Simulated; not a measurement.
# SnMnBr6, PBE0: a self-consistent calculation at fixed positions

Program: an electronic-structure code (development build), plane waves with its own PAW datasets. The cell is a known structure type with other elements put in, at an estimated volume. It was generated, and needn't be a real material.

## Input

Lengths are in Å, energies in eV and positions fractional. Keys for the starting density, mixing and convergence are left out.

```yaml
crystal:
  lattice:
    - [3.552818, 6.153651, 0.0]
    - [-3.552818, 6.153651, 0.0]
    - [0.0, -4.102434, 6.188864]
  atoms:
    - { symbol: Sn, position: [0.0, 0.0, 0.0] }
    - { symbol: Mn, position: [0.5, 0.5, 0.5] }
    - { symbol: Br, position: [0.421, 0.809, 0.249] }
    - { symbol: Br, position: [0.019, 0.421, 0.249] }
    - { symbol: Br, position: [0.809, 0.019, 0.249] }
    - { symbol: Br, position: [0.579, 0.191, 0.751] }
    - { symbol: Br, position: [0.981, 0.579, 0.751] }
    - { symbol: Br, position: [0.191, 0.981, 0.751] }
kpoints:
  mp_grid: { grid: [2, 2, 2], shift: [0, 0, 0] }
magnetization:
  spin_polarized: false
scf:
  occupations: { method: fermi_dirac, width: 0.1354 }
hamiltonian:
  pseudopotentials: { kind: paw }
  xc: pbe0
basis:
  ecutwfc: 420
```

## Result

The hybrid ran on the mesh above. Its free energy and density were then corrected to a 3×3×3 mesh, by adding the change that a PBE run showed between the two meshes.

- Free energy: -26633.9026 eV per cell, -3329.2378 eV per atom (its zero depends on the PAW datasets)
- Valence electrons: 71
- k-points at the start of the run: 4
- Spin: not polarised

Electrons near each atom are the smooth valence density's integral over a sphere (radii in Å: Sn 1.40, Mn 1.40, Br 1.40). The spheres may overlap, only waves up to 11 Å⁻¹ are summed, and the values aren't ionic charges.

| Atom | Electrons |
|---|---|
| Sn 1 | 11.97 |
| Mn 2 | 13.40 |
| Br 3 | 6.00 |
| Br 4 | 6.00 |
| Br 5 | 6.00 |
| Br 6 | 6.00 |
| Br 7 | 6.00 |
| Br 8 | 6.00 |

Long-wave Fourier components of the smooth valence density, as its integral over the cell times exp(-iG·r), in electrons:

| h k l | d, Å | Re | Im |
|---|---|---|---|
| 0 0 1 | 6.189 | -1.19 | 0.00 |
| 1 0 0 | 5.841 | 3.75 | 0.00 |
| 1 1 -1 | 5.841 | 3.75 | 0.00 |
| 0 1 0 | 5.841 | 3.75 | 0.00 |
| 1 0 -1 | 5.129 | 20.2 | 0.00 |
| 0 1 -1 | 5.129 | 20.2 | 0.00 |
| 1 1 0 | 5.129 | 20.2 | 0.00 |
| 1 0 1 | 3.706 | 23.1 | 0.00 |
| 1 1 -2 | 3.706 | 23.1 | 0.00 |
| 0 1 1 | 3.706 | 23.1 | 0.00 |
| 1 -1 0 | 3.553 | 10.3 | 0.00 |
| 2 1 -1 | 3.553 | 10.3 | 0.00 |
| 1 2 -1 | 3.553 | 10.3 | 0.00 |
| 1 0 -2 | 3.179 | -5.40 | 0.00 |

This state isn't known to be the ground state.
